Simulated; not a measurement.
# Br8Mo4, PBEsol with spin-orbit coupling: a self-consistent calculation at fixed positions

Program: an electronic-structure code (development build), plane waves with its own PAW datasets. The cell is a known structure type with other elements put in, then strained and with its atoms displaced. It was generated, and needn't be a real material.

## Input

Lengths are in Å, energies in eV and positions fractional. Keys for the starting density, mixing and convergence are left out.

```yaml
crystal:
  lattice:
    - [7.560345, 0.000439, -0.037959]
    - [0.000263, 4.57983, 0.012759]
    - [-0.045495, 0.025536, 9.151842]
  atoms:
    - { symbol: Br, position: [0.026922, 0.252949, 0.84493] }
    - { symbol: Br, position: [0.46511, 0.754191, 0.348294] }
    - { symbol: Br, position: [0.537212, 0.26547, 0.676434] }
    - { symbol: Br, position: [0.99446, 0.725426, 0.170802] }
    - { symbol: Mo, position: [0.235908, 0.224418, 0.12959] }
    - { symbol: Mo, position: [0.269839, 0.748494, 0.625228] }
    - { symbol: Mo, position: [0.728852, 0.215819, 0.397914] }
    - { symbol: Mo, position: [0.775903, 0.739082, 0.886286] }
    - { symbol: Br, position: [0.158656, 0.251884, 0.438625] }
    - { symbol: Br, position: [0.371147, 0.75119, 0.926358] }
    - { symbol: Br, position: [0.635021, 0.277181, 0.090308] }
    - { symbol: Br, position: [0.87336, 0.741188, 0.562757] }
kpoints:
  mp_grid: { grid: [3, 4, 2], shift: [0.5, 0.0, 0.5] }
magnetization:
  noncollinear: true
  spin_orbit: true
scf:
  occupations: { method: fermi_dirac }
hamiltonian:
  pseudopotentials: { kind: paw_fr }
  xc: pbesol
basis:
  ecutwfc: 420
```

## Result

- Free energy: -41478.5925 eV per cell, -3456.5494 eV per atom (its zero depends on the PAW datasets)
- Energy extrapolated to zero smearing: -41478.2003 eV per cell
- Valence electrons: 112
- k-points at the start of the run: 12
- Spin: spinor wavefunctions, with every site's spin moment under 0.01 μB

Electrons near each atom are the smooth valence density's integral over a sphere (radii in Å: Br 1.40, Mo 1.40). The spheres may overlap, only waves up to 11 Å⁻¹ are summed, and the values aren't ionic charges.

| Atom | Electrons |
|---|---|
| Br 1 | 5.94 |
| Br 2 | 5.95 |
| Br 3 | 5.94 |
| Br 4 | 5.94 |
| Mo 5 | 12.06 |
| Mo 6 | 12.07 |
| Mo 7 | 12.07 |
| Mo 8 | 12.04 |
| Br 9 | 5.98 |
| Br 10 | 5.97 |
| Br 11 | 5.97 |
| Br 12 | 5.97 |

Long-wave Fourier components of the smooth valence density, as its integral over the cell times exp(-iG·r), in electrons:

| h k l | d, Å | Re | Im |
|---|---|---|---|
| 0 0 1 | 9.151 | -1.47 | 0.14 |
| 1 0 0 | 7.560 | -0.52 | -1.45 |
| 1 0 -1 | 5.857 | 4.13 | -0.35 |
| 1 0 1 | 5.800 | 1.52 | 0.13 |
| 0 1 0 | 4.580 | 0.86 | 0.37 |
| 0 0 2 | 4.576 | 6.71 | 0.03 |
| 0 1 1 | 4.105 | -20.6 | -1.72 |
| 0 1 -1 | 4.086 | 17.3 | 3.37 |
| 1 0 -2 | 3.932 | 25.9 | 3.51 |
| 1 1 0 | 3.917 | 0.18 | 0.37 |
| 1 -1 0 | 3.917 | -0.99 | -2.08 |
| 1 0 2 | 3.897 | -24.6 | 3.69 |
| 2 0 0 | 3.780 | -23.5 | 0.39 |
| 1 -1 -1 | 3.614 | 17.9 | -2.38 |

A later search on this cell and these settings reached a state 310 meV per atom lower, so the state above isn't the ground state.
